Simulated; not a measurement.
# RbCsBr2F8, PBE: a self-consistent calculation at fixed positions

Program: an electronic-structure code (development build), plane waves with its own PAW datasets. The cell is a crystal's, with a point defect. It was generated, and needn't be a real material.

## Input

Lengths are in Å, energies in eV and positions fractional. Keys for the starting density, mixing and convergence are left out.

```yaml
crystal:
  lattice:
    - [-0.030417, 6.748235, 0.113148]
    - [5.316965, -0.024676, 0.019913]
    - [2.621115, 3.259638, -6.089296]
  atoms:
    - { symbol: Rb, position: [0.2335, 0.226787, 0.544417] }
    - { symbol: Cs, position: [0.788272, 0.807309, 0.421155] }
    - { symbol: Br, position: [0.522608, 0.99917, 0.994214] }
    - { symbol: Br, position: [7.6e-05, 0.495127, 0.00309] }
    - { symbol: F, position: [0.339882, 0.850451, 0.323731] }
    - { symbol: F, position: [0.662365, 0.155491, 0.68179] }
    - { symbol: F, position: [0.314232, 0.61629, 0.781324] }
    - { symbol: F, position: [0.923883, 0.62273, 0.777519] }
    - { symbol: F, position: [0.718683, 0.394131, 0.201271] }
    - { symbol: F, position: [0.065645, 0.391081, 0.236899] }
    - { symbol: F, position: [0.786493, 0.011569, 0.002999] }
    - { symbol: F, position: [0.22725, 0.006077, 0.003977] }
kpoints:
  mp_grid: { grid: [3, 4, 3], shift: [0.0, 0.5, 0.0] }
magnetization:
  spin_polarized: false
scf:
  occupations: { method: fermi_dirac }
  lower_state_search: "off"
hamiltonian:
  pseudopotentials: { kind: paw }
  xc: pbe
basis:
  ecutwfc: 420
```

## Result

- Free energy: -20968.2538 eV per cell, -1747.3545 eV per atom (its zero depends on the PAW datasets)
- Energy extrapolated to zero smearing: -20968.2538 eV per cell
- Valence electrons: 88
- k-points at the start of the run: 18
- Spin: not polarised

Electrons near each atom are the smooth valence density's integral over a sphere (radii in Å: Rb 1.40, Cs 1.40, Br 1.40, F 0.96). The spheres may overlap, only waves up to 11 Å⁻¹ are summed, and the values aren't ionic charges.

| Atom | Electrons |
|---|---|
| Rb 1 | 7.43 |
| Cs 2 | 6.70 |
| Br 3 | 6.53 |
| Br 4 | 7.05 |
| F 5 | 6.63 |
| F 6 | 6.65 |
| F 7 | 6.66 |
| F 8 | 6.70 |
| F 9 | 6.75 |
| F 10 | 6.70 |
| F 11 | 6.71 |
| F 12 | 6.65 |

Long-wave Fourier components of the smooth valence density, as its integral over the cell times exp(-iG·r), in electrons:

| h k l | d, Å | Re | Im |
|---|---|---|---|
| 0 0 1 | 6.153 | 10.6 | -1.15 |
| 1 0 0 | 6.000 | 5.83 | 0.65 |
| 1 0 1 | 5.833 | 5.28 | 0.47 |
| 0 1 0 | 4.894 | 3.70 | -1.09 |
| 0 1 1 | 4.867 | 0.58 | 0.12 |
| 1 -1 0 | 4.195 | -17.2 | 0.90 |
| 1 1 1 | 4.157 | -16.0 | 0.55 |
| 1 0 -1 | 3.558 | 4.13 | 4.74 |
| 1 -1 -1 | 3.490 | -9.12 | -1.48 |
| 1 1 0 | 3.488 | -8.97 | -0.27 |
| 1 0 2 | 3.454 | 5.82 | -1.41 |
| 1 -1 1 | 3.442 | -9.11 | 0.24 |
| 1 1 2 | 3.403 | -8.21 | -1.10 |
| 2 0 1 | 3.373 | -0.96 | 0.75 |

This state isn't known to be the ground state.
